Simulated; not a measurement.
# Au2Pb4, PBE: a self-consistent calculation at fixed positions

Program: an electronic-structure code (development build), plane waves with its own PAW datasets. The cell is strained, with displaced atoms. It was generated, and needn't be a real material.

## Input

Lengths are in Å, energies in eV and positions fractional. Keys for the starting density, mixing and convergence are left out.

```yaml
crystal:
  lattice:
    - [-0.00215, -0.079483, 5.55263]
    - [3.649416, -3.594182, 2.826395]
    - [3.762708, 3.705324, -2.82918]
  atoms:
    - { symbol: Au, position: [0.242405, 0.004115, 0.00973] }
    - { symbol: Au, position: [0.750038, 0.026577, 0.999504] }
    - { symbol: Pb, position: [0.723488, 0.436153, 0.85279] }
    - { symbol: Pb, position: [0.143029, 0.171671, 0.514249] }
    - { symbol: Pb, position: [0.356541, 0.507708, 0.174119] }
    - { symbol: Pb, position: [0.819418, 0.84169, 0.480261] }
kpoints:
  mp_grid: { grid: [4, 4, 4], shift: [0.5, 0.0, 0.5] }
magnetization:
  spin_polarized: false
scf:
  occupations: { method: methfessel_paxton, width: 0.0134 }
  lower_state_search: "off"
hamiltonian:
  pseudopotentials: { kind: paw }
  xc: pbe
basis:
  ecutwfc: 420
```

## Result

- Free energy: -73923.5842 eV per cell, -12320.5974 eV per atom (its zero depends on the PAW datasets)
- Energy extrapolated to zero smearing: -73923.5841 eV per cell
- Valence electrons: 94
- k-points at the start of the run: 32
- Spin: not polarised

Electrons near each atom are the smooth valence density's integral over a sphere (radii in Å: Au 1.40, Pb 1.40). The spheres may overlap, only waves up to 11 Å⁻¹ are summed, and the values aren't ionic charges.

| Atom | Electrons |
|---|---|
| Au 1 | 17.99 |
| Au 2 | 17.98 |
| Pb 3 | 12.14 |
| Pb 4 | 12.02 |
| Pb 5 | 12.02 |
| Pb 6 | 12.01 |

Long-wave Fourier components of the smooth valence density, as its integral over the cell times exp(-iG·r), in electrons:

| h k l | d, Å | Re | Im |
|---|---|---|---|
| 0 0 1 | 5.250 | 21.8 | -2.29 |
| 0 1 0 | 5.093 | 21.7 | -7.24 |
| 1 1 -1 | 4.462 | 3.95 | 0.20 |
| 1 0 -1 | 4.443 | 0.45 | -3.04 |
| 1 1 0 | 4.442 | 5.58 | -1.85 |
| 1 0 0 | 4.340 | 3.30 | 3.29 |
| 0 1 1 | 3.705 | 13.7 | -3.80 |
| 0 1 -1 | 3.608 | 4.19 | -4.40 |
| 1 0 -2 | 2.877 | 26.1 | -0.17 |
| 1 1 -2 | 2.859 | -14.1 | -1.51 |
| 1 1 1 | 2.843 | 23.1 | -1.65 |
| 1 2 0 | 2.824 | -20.9 | -2.15 |
| 1 2 -1 | 2.807 | 20.0 | -0.02 |
| 1 0 1 | 2.794 | -19.1 | 3.70 |

This state isn't known to be the ground state.
